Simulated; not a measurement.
# S8Cu4Cd2Ge2, LDA +U: a self-consistent calculation at fixed positions

Program: an electronic-structure code (development build), plane waves with its own PAW datasets. The cell matches entry 2107119 of the Crystallography Open Database, at 1.010 times its volume per atom.

## Input

Lengths are in Å, energies in eV and positions fractional. Keys for the starting density, mixing and convergence are left out.

```yaml
crystal:
  lattice:
    - [7.71661411, 0.0, 0.0]
    - [0.0, 6.57597575, 0.0]
    - [0.0, 0.0, 6.31915656]
  atoms:
    - { symbol: S, position: [0.226, 0.344, 0.359], spin: 0.0 }
    - { symbol: S, position: [0.274, 0.656, 0.859], spin: 0.0 }
    - { symbol: S, position: [0.774, 0.344, 0.359], spin: 0.0 }
    - { symbol: S, position: [0.726, 0.656, 0.859], spin: 0.0 }
    - { symbol: S, position: [0.0, 0.199, 0.838], spin: 0.0 }
    - { symbol: S, position: [0.5, 0.801, 0.338], spin: 0.0 }
    - { symbol: Cu, position: [0.252, 0.324, 0.0], spin: 1.0 }
    - { symbol: Cu, position: [0.248, 0.676, 0.5], spin: 1.0 }
    - { symbol: Cu, position: [0.748, 0.324, 0.0], spin: 1.0 }
    - { symbol: Cu, position: [0.752, 0.676, 0.5], spin: 1.0 }
    - { symbol: S, position: [0.0, 0.851, 0.394], spin: 0.0 }
    - { symbol: S, position: [0.5, 0.149, 0.894], spin: 0.0 }
    - { symbol: Cd, position: [0.0, 0.848, 0.995], spin: 0.0 }
    - { symbol: Cd, position: [0.5, 0.152, 0.495], spin: 0.0 }
    - { symbol: Ge, position: [0.0, 0.179, 0.49], spin: 0.0 }
    - { symbol: Ge, position: [0.5, 0.821, 0.99], spin: 0.0 }
kpoints:
  mp_grid: { grid: [3, 3, 3], shift: [0.5, 0.5, 0.5] }
magnetization:
  spin_polarized: true
scf:
  occupations: { method: fermi_dirac }
  lower_state_search: "off"
hamiltonian:
  pseudopotentials: { kind: paw }
  xc: lda
  hubbard:
    projectors: atomic
    sites: [{ species: Cu, l: d, u: 3.86, j: 0.61 }]
basis:
  ecutwfc: 420
```

## Result

- Free energy: -57851.9467 eV per cell, -3615.7467 eV per atom (its zero depends on the PAW datasets)
- Energy extrapolated to zero smearing: -57851.9466 eV per cell
- Valence electrons: 192
- k-points at the start of the run: 8
- Spin: collinear, with every site's spin moment under 0.01 μB

Electrons near each atom are the smooth valence density's integral over a sphere (radii in Å: S 1.32, Cu 1.40, Cd 1.40, Ge 1.40). The spheres may overlap, only waves up to 11 Å⁻¹ are summed, and the values aren't ionic charges.

| Atom | Electrons |
|---|---|
| S 1 | 5.41 |
| S 2 | 5.41 |
| S 3 | 5.41 |
| S 4 | 5.41 |
| S 5 | 5.44 |
| S 6 | 5.44 |
| Cu 7 | 18.73 |
| Cu 8 | 18.73 |
| Cu 9 | 18.73 |
| Cu 10 | 18.73 |
| S 11 | 5.42 |
| S 12 | 5.42 |
| Cd 13 | 18.74 |
| Cd 14 | 18.74 |
| Ge 15 | 13.44 |
| Ge 16 | 13.44 |

Long-wave Fourier components of the smooth valence density, as its integral over the cell times exp(-iG·r), in electrons:

| h k l | d, Å | Re | Im |
|---|---|---|---|
| 0 1 0 | 6.576 | -2.25 | 0.00 |
| 1 1 0 | 5.005 | 0.00 | 3.63 |
| 1 -1 0 | 5.005 | 0.00 | -3.63 |
| 1 0 1 | 4.889 | 5.42 | -0.42 |
| 1 0 -1 | 4.889 | 5.42 | 0.42 |
| 0 1 1 | 4.556 | -1.96 | -13.0 |
| 0 1 -1 | 4.556 | 1.96 | -13.0 |
| 1 1 1 | 3.924 | 7.49 | 0.26 |
| 1 1 -1 | 3.924 | 7.49 | -0.26 |
| 1 -1 1 | 3.924 | 7.49 | 0.26 |
| 1 -1 -1 | 3.924 | 7.49 | -0.26 |
| 2 0 0 | 3.858 | -11.2 | 0.00 |
| 2 1 0 | 3.328 | 64.6 | 0.00 |
| 2 -1 0 | 3.328 | 64.6 | 0.00 |

This state isn't known to be the ground state.
